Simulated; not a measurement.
# LuNaCl2, a composed functional: a self-consistent calculation at fixed positions

Program: an electronic-structure code (development build), plane waves with its own PAW datasets. The cell is a known structure type with other elements put in, at an estimated volume. It was generated, and needn't be a real material.

## Input

Lengths are in Å, energies in eV and positions fractional. Keys for the starting density, mixing and convergence are left out.

```yaml
crystal:
  lattice:
    - [4.018175, 0.0, 0.0]
    - [-2.009088, 3.479844, 0.0]
    - [0.0, -2.319892, 6.833108]
  atoms:
    - { symbol: Lu, position: [0.5, 0.0, 0.5] }
    - { symbol: Na, position: [0.0, 0.0, 0.0] }
    - { symbol: Cl, position: [0.24146, 0.48292, 0.72438] }
    - { symbol: Cl, position: [0.75854, 0.51708, 0.27562] }
kpoints:
  mp_grid: { grid: [5, 6, 3], shift: [0.0, 0.0, 0.5] }
magnetization:
  spin_polarized: false
scf:
  occupations: { method: gaussian, width: 0.1296 }
  lower_state_search: "off"
hamiltonian:
  pseudopotentials: { kind: paw }
  xc: { exchange: r2scan, correlation: pbesol }
basis:
  ecutwfc: 500
```

## Result

- Free energy: -18424.1407 eV per cell, -4606.0352 eV per atom (its zero depends on the PAW datasets)
- Energy extrapolated to zero smearing: -18424.1320 eV per cell
- Valence electrons: 48
- k-points at the start of the run: 46
- Spin: not polarised

Electrons near each atom are the smooth valence density's integral over a sphere (radii in Å: Lu 1.40, Na 1.40, Cl 1.28). The spheres may overlap, only waves up to 11 Å⁻¹ are summed, and the values aren't ionic charges.

| Atom | Electrons |
|---|---|
| Lu 1 | 22.88 |
| Na 2 | 8.17 |
| Cl 3 | 6.30 |
| Cl 4 | 6.30 |

Long-wave Fourier components of the smooth valence density, as its integral over the cell times exp(-iG·r), in electrons:

| h k l | d, Å | Re | Im |
|---|---|---|---|
| 0 0 1 | 6.833 | -16.6 | 0.00 |
| 0 1 -1 | 3.431 | -11.1 | 0.00 |
| 1 0 0 | 3.431 | -11.1 | 0.00 |
| 1 -1 0 | 3.431 | -11.1 | 0.00 |
| 0 0 2 | 3.417 | 17.5 | 0.00 |
| 0 1 0 | 3.295 | 17.1 | 0.00 |
| 1 0 -1 | 3.295 | 17.1 | 0.00 |
| 1 -1 1 | 3.295 | 17.1 | 0.00 |
| 0 1 -2 | 2.879 | 29.7 | 0.00 |
| 1 0 1 | 2.879 | 29.7 | 0.00 |
| 1 -1 -1 | 2.879 | 29.7 | 0.00 |
| 0 1 1 | 2.653 | -8.17 | 0.00 |
| 1 0 -2 | 2.653 | -8.16 | 0.00 |
| 1 -1 2 | 2.653 | -8.16 | 0.00 |

This state isn't known to be the ground state.
